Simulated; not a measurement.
# Pt4ZrCd, a composed functional: a self-consistent calculation at fixed positions

Program: an electronic-structure code (development build), plane waves with its own PAW datasets. The cell is a known structure type with other elements put in, then strained and with its atoms displaced. It was generated, and needn't be a real material.

## Input

Lengths are in Å, energies in eV and positions fractional. Keys for the starting density, mixing and convergence are left out.

```yaml
crystal:
  lattice:
    - [0.129363, 3.710967, 4.007642]
    - [3.783213, 0.135093, 4.001912]
    - [3.963272, 3.885296, -0.044966]
  atoms:
    - { symbol: Pt, position: [0.62586, 0.62528, 0.621157] }
    - { symbol: Pt, position: [0.123886, 0.602245, 0.63738] }
    - { symbol: Pt, position: [0.658815, 0.57024, 0.145973] }
    - { symbol: Pt, position: [0.647026, 0.127016, 0.61544] }
    - { symbol: Zr, position: [0.976617, 0.99171, 0.029608] }
    - { symbol: Cd, position: [0.263778, 0.274088, 0.236968] }
kpoints:
  mp_grid: { grid: [4, 4, 4], shift: [0.0, 0.0, 0.0] }
magnetization:
  spin_polarized: false
scf:
  occupations: { method: fermi_dirac, width: 0.0629 }
  lower_state_search: "off"
hamiltonian:
  pseudopotentials: { kind: paw }
  xc: { exchange: { b88: 0.69, slater: 0.31 }, correlation: pbe }
basis:
  ecutwfc: 420
```

## Result

- Free energy: -62103.1781 eV per cell, -10350.5297 eV per atom (its zero depends on the PAW datasets)
- Energy extrapolated to zero smearing: -62103.1544 eV per cell
- Valence electrons: 104
- k-points at the start of the run: 36
- Spin: not polarised

Electrons near each atom are the smooth valence density's integral over a sphere (radii in Å: Pt 1.40, Zr 1.40, Cd 1.40). The spheres may overlap, only waves up to 11 Å⁻¹ are summed, and the values aren't ionic charges.

| Atom | Electrons |
|---|---|
| Pt 1 | 16.95 |
| Pt 2 | 17.06 |
| Pt 3 | 17.00 |
| Pt 4 | 17.10 |
| Zr 5 | 9.70 |
| Cd 6 | 18.68 |

Long-wave Fourier components of the smooth valence density, as its integral over the cell times exp(-iG·r), in electrons:

| h k l | d, Å | Re | Im |
|---|---|---|---|
| 0 0 1 | 4.604 | -12.1 | 0.85 |
| 1 1 1 | 4.535 | -9.52 | -3.34 |
| 1 0 0 | 4.319 | -9.22 | 8.02 |
| 0 1 0 | 4.312 | -18.2 | -1.42 |
| 1 1 0 | 4.027 | -6.09 | 5.08 |
| 0 1 1 | 3.799 | -10.3 | -0.24 |
| 1 0 1 | 3.721 | -3.55 | -0.93 |
| 1 0 -1 | 2.780 | 17.3 | -2.69 |
| 1 1 2 | 2.774 | 17.9 | -1.32 |
| 1 2 1 | 2.746 | 16.3 | 2.85 |
| 0 1 -1 | 2.746 | 18.1 | -3.63 |
| 2 1 1 | 2.720 | 16.7 | -7.36 |
| 1 -1 0 | 2.556 | 15.2 | -1.23 |
| 1 1 -1 | 2.432 | 14.0 | -18.9 |

This state isn't known to be the ground state.
